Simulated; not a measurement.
# SeO2H2, PBE: a self-consistent calculation at fixed positions

Program: an electronic-structure code (development build), plane waves with its own PAW datasets. The cell is a known structure type with other elements put in, then strained and with its atoms displaced. It was generated, and needn't be a real material.

## Input

Lengths are in Å, energies in eV and positions fractional. Keys for the starting density, mixing and convergence are left out.

```yaml
crystal:
  lattice:
    - [1.614597, 3.05727, -0.04686]
    - [-3.341398, 0.064775, 0.03391]
    - [-0.051355, -0.052295, 5.001012]
  atoms:
    - { symbol: Se, position: [0.997691, 0.993803, 0.003073] }
    - { symbol: O, position: [0.6602, 0.328152, 0.21286] }
    - { symbol: O, position: [0.327654, 0.670403, 0.769496] }
    - { symbol: H, position: [0.66173, 0.328535, 0.414529] }
    - { symbol: H, position: [0.337566, 0.665868, 0.604419] }
kpoints:
  mp_grid: { grid: [6, 6, 4], shift: [0.0, 0.5, 0.5] }
magnetization:
  spin_polarized: false
scf:
  occupations: { method: fermi_dirac, width: 0.0378 }
  lower_state_search: "off"
hamiltonian:
  pseudopotentials: { kind: paw }
  xc: pbe
basis:
  ecutwfc: 420
```

## Result

- Free energy: -6630.3716 eV per cell, -1326.0743 eV per atom (its zero depends on the PAW datasets)
- Energy extrapolated to zero smearing: -6630.3669 eV per cell
- Valence electrons: 30
- k-points at the start of the run: 72
- Spin: not polarised

Electrons near each atom are the smooth valence density's integral over a sphere (radii in Å: Se 1.40, O 0.95, H 0.66). The spheres may overlap, only waves up to 11 Å⁻¹ are summed, and the values aren't ionic charges.

| Atom | Electrons |
|---|---|
| Se 1 | 14.68 |
| O 2 | 5.70 |
| O 3 | 5.89 |
| H 4 | 0.95 |
| H 5 | 1.50 |

Long-wave Fourier components of the smooth valence density, as its integral over the cell times exp(-iG·r), in electrons:

| h k l | d, Å | Re | Im |
|---|---|---|---|
| 0 0 1 | 5.000 | 14.2 | -0.03 |
| 1 0 0 | 3.087 | 5.90 | -0.08 |
| 0 1 0 | 2.985 | 6.03 | 0.45 |
| 1 -1 0 | 2.892 | 5.55 | -0.33 |
| 1 0 -1 | 2.652 | 2.21 | 0.51 |
| 1 0 1 | 2.603 | 16.6 | 0.45 |
| 0 1 1 | 2.573 | 2.03 | -0.30 |
| 0 1 -1 | 2.553 | 16.6 | 0.33 |
| 1 -1 -1 | 2.534 | 16.3 | -0.10 |
| 0 0 2 | 2.500 | 2.25 | -1.20 |
| 1 -1 1 | 2.474 | 2.15 | -1.07 |
| 1 0 -2 | 1.963 | 9.09 | 0.41 |
| 0 1 2 | 1.925 | 8.70 | 0.03 |
| 1 0 2 | 1.923 | 11.1 | 0.59 |

This state isn't known to be the ground state.
